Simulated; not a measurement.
# ReO5YSr2, r2SCAN: a self-consistent calculation at fixed positions

Program: an electronic-structure code (development build), plane waves with its own PAW datasets. The cell is a crystal's, with a point defect. It was generated, and needn't be a real material.

## Input

Lengths are in Å, energies in eV and positions fractional. Keys for the starting density, mixing and convergence are left out.

```yaml
crystal:
  lattice:
    - [-0.018029, 4.140238, 4.064306]
    - [4.147216, -0.059946, 4.106222]
    - [4.12248, 4.157419, -0.035211]
  atoms:
    - { symbol: Re, position: [0.994744, 0.014035, 0.99668] }
    - { symbol: O, position: [0.746652, 0.249346, 0.251542] }
    - { symbol: O, position: [0.255511, 0.746181, 0.253517] }
    - { symbol: O, position: [0.251883, 0.754637, 0.746642] }
    - { symbol: O, position: [0.751946, 0.248405, 0.746656] }
    - { symbol: O, position: [0.245614, 0.254708, 0.75645] }
    - { symbol: "Y", position: [0.495707, 0.499747, 0.503966] }
    - { symbol: Sr, position: [0.245799, 0.257667, 0.248174] }
    - { symbol: Sr, position: [0.74817, 0.759292, 0.751157] }
kpoints:
  mp_grid: { grid: [4, 4, 4], shift: [0.5, 0.5, 0.5] }
magnetization:
  spin_polarized: false
scf:
  occupations: { method: fermi_dirac }
  lower_state_search: "off"
hamiltonian:
  pseudopotentials: { kind: paw }
  xc: r2scan
basis:
  ecutwfc: 500
```

## Result

- Free energy: -24701.6802 eV per cell, -2744.6311 eV per atom (its zero depends on the PAW datasets)
- Energy extrapolated to zero smearing: -24701.5345 eV per cell
- Valence electrons: 76
- k-points at the start of the run: 32
- Spin: not polarised

Electrons near each atom are the smooth valence density's integral over a sphere (radii in Å: Re 1.40, O 0.95, Y 1.40, Sr 1.40). The spheres may overlap, only waves up to 11 Å⁻¹ are summed, and the values aren't ionic charges.

| Atom | Electrons |
|---|---|
| Re 1 | 13.63 |
| O 2 | 5.73 |
| O 3 | 5.70 |
| O 4 | 5.71 |
| O 5 | 5.72 |
| O 6 | 5.75 |
| Y 7 | 9.69 |
| Sr 8 | 7.96 |
| Sr 9 | 7.96 |

Long-wave Fourier components of the smooth valence density, as its integral over the cell times exp(-iG·r), in electrons:

| h k l | d, Å | Re | Im |
|---|---|---|---|
| 0 1 0 | 4.831 | 3.54 | -6.39 |
| 0 0 1 | 4.793 | 3.51 | 5.84 |
| 1 0 0 | 4.766 | 3.50 | -5.29 |
| 1 1 1 | 4.739 | 2.91 | -5.79 |
| 1 0 1 | 4.178 | 10.5 | 0.60 |
| 0 1 1 | 4.144 | 10.5 | -0.34 |
| 1 1 0 | 4.102 | 20.8 | 0.05 |
| 1 -1 0 | 2.957 | 8.76 | 2.22 |
| 0 1 -1 | 2.955 | 17.6 | -1.52 |
| 1 1 2 | 2.927 | 8.65 | -0.82 |
| 1 2 1 | 2.917 | 17.3 | -1.07 |
| 1 0 -1 | 2.913 | 17.4 | 0.12 |
| 2 1 1 | 2.900 | 17.3 | 0.48 |
| 1 -1 1 | 2.534 | 2.78 | 4.88 |

This state isn't known to be the ground state.
